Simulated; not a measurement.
# Li4In4S8, PBE: a self-consistent calculation at fixed positions

Program: an electronic-structure code (development build), plane waves with its own PAW datasets. The cell matches entry 1508502 of the Crystallography Open Database, at 1.028 times its volume per atom.

## Input

Lengths are in Å, energies in eV and positions fractional. Keys for the starting density, mixing and convergence are left out.

```yaml
crystal:
  lattice:
    - [6.53475, 0.0, 0.0]
    - [0.0, 6.951625, 0.0]
    - [0.0, 0.0, 8.125539]
  atoms:
    - { symbol: Li, position: [0.5744, 0.0912, 0.3879] }
    - { symbol: Li, position: [0.5744, 0.5912, 0.1121] }
    - { symbol: Li, position: [0.0744, 0.9088, 0.6121] }
    - { symbol: Li, position: [0.0744, 0.4088, 0.8879] }
    - { symbol: In, position: [0.0625, 0.41946, 0.37442] }
    - { symbol: In, position: [0.0625, 0.91946, 0.12558] }
    - { symbol: In, position: [0.5625, 0.58054, 0.62558] }
    - { symbol: In, position: [0.5625, 0.08054, 0.87442] }
    - { symbol: S, position: [0.1882, 0.5842, 0.1263] }
    - { symbol: S, position: [0.1882, 0.0842, 0.3737] }
    - { symbol: S, position: [0.6882, 0.4158, 0.8737] }
    - { symbol: S, position: [0.6882, 0.9158, 0.6263] }
    - { symbol: S, position: [0.6821, 0.4198, 0.3704] }
    - { symbol: S, position: [0.6821, 0.9198, 0.1296] }
    - { symbol: S, position: [0.1821, 0.5802, 0.6296] }
    - { symbol: S, position: [0.1821, 0.0802, 0.8704] }
kpoints:
  mp_grid: { grid: [3, 3, 3], shift: [0.5, 0.5, 0.0] }
magnetization:
  spin_polarized: false
scf:
  occupations: { method: fermi_dirac, width: 0.0244 }
  lower_state_search: "off"
hamiltonian:
  pseudopotentials: { kind: paw }
  xc: pbe
basis:
  ecutwfc: 420
```

## Result

- Free energy: -30441.7967 eV per cell, -1902.6123 eV per atom (its zero depends on the PAW datasets)
- Energy extrapolated to zero smearing: -30441.7967 eV per cell
- Valence electrons: 112
- k-points at the start of the run: 8
- Spin: not polarised

Electrons near each atom are the smooth valence density's integral over a sphere (radii in Å: Li 1.40, In 1.40, S 1.32). The spheres may overlap, only waves up to 11 Å⁻¹ are summed, and the values aren't ionic charges.

| Atom | Electrons |
|---|---|
| Li 1 | 2.82 |
| Li 2 | 2.82 |
| Li 3 | 2.82 |
| Li 4 | 2.82 |
| In 5 | 11.52 |
| In 6 | 11.52 |
| In 7 | 11.52 |
| In 8 | 11.52 |
| S 9 | 5.38 |
| S 10 | 5.38 |
| S 11 | 5.38 |
| S 12 | 5.38 |
| S 13 | 5.37 |
| S 14 | 5.37 |
| S 15 | 5.37 |
| S 16 | 5.37 |

Long-wave Fourier components of the smooth valence density, as its integral over the cell times exp(-iG·r), in electrons:

| h k l | d, Å | Re | Im |
|---|---|---|---|
| 0 1 1 | 5.282 | 19.5 | 0.00 |
| 0 1 -1 | 5.282 | 19.5 | 0.00 |
| 1 0 1 | 5.092 | -8.40 | -21.0 |
| 1 0 -1 | 5.092 | 8.40 | 21.0 |
| 1 1 1 | 4.108 | 3.58 | 8.57 |
| 1 1 -1 | 4.108 | 3.58 | 8.57 |
| 1 -1 1 | 4.108 | -3.58 | -8.57 |
| 1 -1 -1 | 4.108 | -3.58 | -8.57 |
| 0 0 2 | 4.063 | -0.05 | 0.00 |
| 0 1 2 | 3.508 | 34.1 | 0.00 |
| 0 1 -2 | 3.508 | -34.1 | 0.00 |
| 0 2 0 | 3.476 | 34.8 | 0.00 |
| 2 0 0 | 3.267 | 10.5 | -46.8 |
| 0 2 1 | 3.196 | 14.1 | 0.00 |

This state isn't known to be the ground state.
